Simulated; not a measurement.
# Ir3MgSb2, RPBE with spin-orbit coupling: a self-consistent calculation at fixed positions

Program: an electronic-structure code (development build), plane waves with its own PAW datasets. The cell is a known structure type with other elements put in, at an estimated volume. It was generated, and needn't be a real material.

## Input

Lengths are in Å, energies in eV and positions fractional. Keys for the starting density, mixing and convergence are left out.

```yaml
crystal:
  lattice:
    - [5.668234, 0.0, 0.0]
    - [-2.834117, 4.908839, 0.0]
    - [0.0, 0.0, 3.962104]
  atoms:
    - { symbol: Ir, position: [0.5, 0.0, 0.5] }
    - { symbol: Ir, position: [0.5, 0.5, 0.5] }
    - { symbol: Ir, position: [0.0, 0.5, 0.5] }
    - { symbol: Mg, position: [0.0, 0.0, 0.0] }
    - { symbol: Sb, position: [0.3333, 0.6667, 0.0] }
    - { symbol: Sb, position: [0.6666, 0.3333, 0.0] }
kpoints:
  mp_grid: { grid: [4, 4, 5], shift: [0.0, 0.0, 0.0] }
magnetization:
  noncollinear: true
  spin_orbit: true
scf:
  occupations: { method: fermi_dirac }
hamiltonian:
  pseudopotentials: { kind: paw_fr }
  xc: rpbe
basis:
  ecutwfc: 420
```

## Result

- Free energy: -50857.9697 eV per cell, -8476.3283 eV per atom (its zero depends on the PAW datasets)
- Energy extrapolated to zero smearing: -50857.9410 eV per cell
- Valence electrons: 91
- k-points at the start of the run: 21
- Spin: spinor wavefunctions, with every site's spin moment under 0.01 μB

Electrons near each atom are the smooth valence density's integral over a sphere (radii in Å: Ir 1.40, Mg 1.40, Sb 1.40). The spheres may overlap, only waves up to 11 Å⁻¹ are summed, and the values aren't ionic charges.

| Atom | Electrons |
|---|---|
| Ir 1 | 16.27 |
| Ir 2 | 16.27 |
| Ir 3 | 16.27 |
| Mg 4 | 8.58 |
| Sb 5 | 13.65 |
| Sb 6 | 13.65 |

Long-wave Fourier components of the smooth valence density, as its integral over the cell times exp(-iG·r), in electrons:

| h k l | d, Å | Re | Im |
|---|---|---|---|
| 0 1 0 | 4.909 | -17.3 | 0.00 |
| 1 0 0 | 4.909 | -17.3 | 0.00 |
| 1 -1 0 | 4.909 | -17.3 | 0.00 |
| 0 0 1 | 3.962 | -8.04 | 0.00 |
| 0 1 1 | 3.083 | 8.17 | 0.00 |
| 0 1 -1 | 3.083 | 8.17 | 0.00 |
| 1 0 1 | 3.083 | 8.16 | 0.00 |
| 1 0 -1 | 3.083 | 8.16 | 0.00 |
| 1 -1 1 | 3.083 | 8.16 | 0.00 |
| 1 -1 -1 | 3.083 | 8.16 | 0.00 |
| 1 1 0 | 2.834 | 14.1 | 0.01 |
| 1 -2 0 | 2.834 | 14.1 | 0.01 |
| 2 -1 0 | 2.834 | 14.1 | 0.01 |
| 0 2 0 | 2.454 | 22.7 | 0.00 |

This state isn't known to be the ground state.
